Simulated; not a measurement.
# NaYbSe2, PBE: a self-consistent calculation at fixed positions

Program: an electronic-structure code (development build), plane waves with its own PAW datasets. The cell matches entry 8100306 of the Crystallography Open Database, at 0.977 times its volume per atom.

## Input

Lengths are in Å, energies in eV and positions fractional. Keys for the starting density, mixing and convergence are left out.

```yaml
crystal:
  lattice:
    - [2.012835, 3.48633, 0.0]
    - [-2.012835, 3.48633, 0.0]
    - [0.0, -2.324217, 6.870867]
  atoms:
    - { symbol: Na, position: [0.0, 0.0, 0.0] }
    - { symbol: Yb, position: [0.5, 0.5, 0.5] }
    - { symbol: Se, position: [0.24238, 0.24238, 0.72714] }
    - { symbol: Se, position: [0.75762, 0.75762, 0.27286] }
kpoints:
  mp_grid: { grid: [5, 5, 3], shift: [0.5, 0.5, 0.5] }
magnetization:
  spin_polarized: false
scf:
  occupations: { method: fermi_dirac }
  lower_state_search: "off"
hamiltonian:
  pseudopotentials: { kind: paw }
  xc: pbe
basis:
  ecutwfc: 420
```

## Result

- Free energy: -26225.4217 eV per cell, -6556.3554 eV per atom (its zero depends on the PAW datasets)
- Energy extrapolated to zero smearing: -26225.3289 eV per cell
- Valence electrons: 65
- k-points at the start of the run: 24
- Spin: not polarised

Electrons near each atom are the smooth valence density's integral over a sphere (radii in Å: Na 1.40, Yb 1.40, Se 1.40). The spheres may overlap, only waves up to 11 Å⁻¹ are summed, and the values aren't ionic charges.

| Atom | Electrons |
|---|---|
| Na 1 | 8.25 |
| Yb 2 | 22.00 |
| Se 3 | 15.12 |
| Se 4 | 15.12 |

Long-wave Fourier components of the smooth valence density, as its integral over the cell times exp(-iG·r), in electrons:

| h k l | d, Å | Re | Im |
|---|---|---|---|
| 0 0 1 | 6.871 | -17.8 | 0.00 |
| 0 1 0 | 3.438 | -9.47 | 0.00 |
| 1 1 -1 | 3.438 | -9.47 | 0.00 |
| 1 0 0 | 3.438 | -9.47 | 0.00 |
| 0 0 2 | 3.435 | 1.86 | 0.00 |
| 0 1 -1 | 3.303 | 1.05 | 0.00 |
| 1 1 0 | 3.303 | 1.05 | 0.00 |
| 1 0 -1 | 3.303 | 1.05 | 0.00 |
| 0 1 1 | 2.888 | 43.5 | 0.00 |
| 1 0 1 | 2.888 | 43.5 | 0.00 |
| 1 1 -2 | 2.888 | 43.5 | 0.00 |
| 0 1 -2 | 2.662 | -4.08 | 0.00 |
| 1 1 1 | 2.662 | -4.08 | 0.00 |
| 1 0 -2 | 2.662 | -4.08 | 0.00 |

This state isn't known to be the ground state.
